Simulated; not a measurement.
# Hg6Se4Na4, a composed functional: a self-consistent calculation at fixed positions

Program: an electronic-structure code (development build), plane waves with its own PAW datasets. The cell is a known structure type with other elements put in, at an estimated volume. It was generated, and needn't be a real material.

## Input

Lengths are in Å, energies in eV and positions fractional. Keys for the starting density, mixing and convergence are left out.

```yaml
crystal:
  lattice:
    - [-4.468608, 4.468608, 4.468608]
    - [4.468608, -4.468608, 4.468608]
    - [4.468608, 4.468608, -4.468608]
  atoms:
    - { symbol: Hg, position: [0.25, 0.5529, 0.3029] }
    - { symbol: Hg, position: [0.75, 0.9471, 0.1971] }
    - { symbol: Hg, position: [0.3029, 0.25, 0.5529] }
    - { symbol: Hg, position: [0.1971, 0.75, 0.9471] }
    - { symbol: Hg, position: [0.5529, 0.3029, 0.25] }
    - { symbol: Hg, position: [0.9471, 0.1971, 0.75] }
    - { symbol: Se, position: [0.5356, 0.5356, 0.5356] }
    - { symbol: Se, position: [0.5, 0.0, 0.9644] }
    - { symbol: Se, position: [0.9644, 0.5, 0.0] }
    - { symbol: Se, position: [0.0, 0.9644, 0.5] }
    - { symbol: Na, position: [0.0202, 0.0202, 0.0202] }
    - { symbol: Na, position: [0.5, 0.0, 0.4798] }
    - { symbol: Na, position: [0.4798, 0.5, 0.0] }
    - { symbol: Na, position: [0.0, 0.4798, 0.5] }
kpoints:
  mp_grid: { grid: [3, 3, 3], shift: [0.0, 0.0, 0.0] }
magnetization:
  spin_polarized: false
scf:
  occupations: { method: fermi_dirac, width: 0.0304 }
  lower_state_search: "off"
hamiltonian:
  pseudopotentials: { kind: paw }
  xc: { exchange: { b88: 0.31, rpbe: 0.69 }, correlation: vwn5 }
basis:
  ecutwfc: 420
```

## Result

- Free energy: -111650.1403 eV per cell, -7975.0100 eV per atom (its zero depends on the PAW datasets)
- Energy extrapolated to zero smearing: -111650.1325 eV per cell
- Valence electrons: 220
- k-points at the start of the run: 4
- Spin: not polarised

Electrons near each atom are the smooth valence density's integral over a sphere (radii in Å: Hg 1.40, Se 1.40, Na 1.40). The spheres may overlap, only waves up to 11 Å⁻¹ are summed, and the values aren't ionic charges.

| Atom | Electrons |
|---|---|
| Hg 1 | 18.83 |
| Hg 2 | 18.83 |
| Hg 3 | 18.83 |
| Hg 4 | 18.83 |
| Hg 5 | 18.83 |
| Hg 6 | 18.83 |
| Se 7 | 15.27 |
| Se 8 | 15.27 |
| Se 9 | 15.27 |
| Se 10 | 15.27 |
| Na 11 | 8.33 |
| Na 12 | 8.33 |
| Na 13 | 8.33 |
| Na 14 | 8.33 |

Long-wave Fourier components of the smooth valence density, as its integral over the cell times exp(-iG·r), in electrons:

| h k l | d, Å | Re | Im |
|---|---|---|---|
| 0 0 1 | 6.320 | 0.00 | -17.6 |
| 0 1 0 | 6.320 | 0.00 | -17.6 |
| 0 1 -1 | 6.320 | 0.00 | 17.6 |
| 1 0 0 | 6.320 | 0.00 | -17.6 |
| 1 0 -1 | 6.320 | 0.00 | -17.6 |
| 1 -1 0 | 6.320 | 0.00 | 17.6 |
| 1 1 -1 | 4.469 | -46.4 | 0.00 |
| 1 -1 1 | 4.469 | -46.4 | 0.00 |
| 1 -1 -1 | 4.469 | -46.4 | 0.00 |
| 0 1 1 | 3.649 | 16.4 | 29.5 |
| 0 1 -2 | 3.649 | 16.4 | 29.5 |
| 0 2 -1 | 3.649 | -16.4 | 29.5 |
| 1 0 1 | 3.649 | 16.4 | 29.5 |
| 1 0 -2 | 3.649 | -16.4 | -29.5 |

This state isn't known to be the ground state.
